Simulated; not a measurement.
# Sn2Lu2Au2, r2SCANh: a self-consistent calculation at fixed positions

Program: an electronic-structure code (development build), plane waves with its own PAW datasets. The cell is a known structure type with other elements put in, at an estimated volume. It was generated, and needn't be a real material.

## Input

Lengths are in Å, energies in eV and positions fractional. Keys for the starting density, mixing and convergence are left out.

```yaml
crystal:
  lattice:
    - [4.558196, 0.0, 0.0]
    - [-2.279098, 3.947518, 0.0]
    - [0.0, 0.0, 7.407446]
  atoms:
    - { symbol: Sn, position: [0.3333, 0.6667, 0.2886] }
    - { symbol: Sn, position: [0.6666, 0.3333, 0.7886] }
    - { symbol: Lu, position: [0.0, 0.0, 0.9941] }
    - { symbol: Lu, position: [0.0, 0.0, 0.4941] }
    - { symbol: Au, position: [0.3333, 0.6667, 0.7] }
    - { symbol: Au, position: [0.6666, 0.3333, 0.2] }
kpoints:
  mp_grid: { grid: [3, 3, 2], shift: [0, 0, 0] }
magnetization:
  spin_polarized: false
scf:
  occupations: { method: cold, width: 0.194 }
hamiltonian:
  pseudopotentials: { kind: paw }
  xc: r2scanh
basis:
  ecutwfc: 500
```

## Result

The hybrid ran on the mesh above. Its free energy and density were then corrected to a 5×5×3 mesh, by adding the change that an r2SCAN run showed between the two meshes.

- Free energy: -67890.1803 eV per cell, -11315.0301 eV per atom (its zero depends on the PAW datasets)
- Valence electrons: 116
- k-points at the start of the run: 8
- Spin: not polarised

Electrons near each atom are the smooth valence density's integral over a sphere (radii in Å: Sn 1.40, Lu 1.40, Au 1.40). The spheres may overlap, only waves up to 11 Å⁻¹ are summed, and the values aren't ionic charges.

| Atom | Electrons |
|---|---|
| Sn 1 | 12.46 |
| Sn 2 | 12.46 |
| Lu 3 | 22.78 |
| Lu 4 | 22.78 |
| Au 5 | 18.03 |
| Au 6 | 18.03 |

Long-wave Fourier components of the smooth valence density, as the integral over the cell of the density times exp(-iG·r), in electrons:

| h k l | d, Å | Re | Im |
|---|---|---|---|
| 0 1 0 | 3.947 | 14.9 | 0.00 |
| 1 0 0 | 3.947 | 14.9 | -0.01 |
| 1 -1 0 | 3.947 | 14.9 | -0.01 |
| 0 0 2 | 3.704 | -1.16 | -4.34 |
| 0 1 1 | 3.484 | -6.28 | -10.9 |
| 0 1 -1 | 3.484 | 6.28 | -10.9 |
| 1 0 1 | 3.484 | 6.28 | 10.9 |
| 1 0 -1 | 3.484 | -6.29 | 11.0 |
| 1 -1 1 | 3.484 | -6.28 | -10.9 |
| 1 -1 -1 | 3.484 | 6.29 | -11.0 |
| 0 1 2 | 2.701 | 47.1 | 5.09 |
| 0 1 -2 | 2.701 | 47.1 | -5.09 |
| 1 0 2 | 2.701 | 47.1 | 5.10 |
| 1 0 -2 | 2.701 | 47.0 | -5.09 |

This state isn't known to be the ground state.
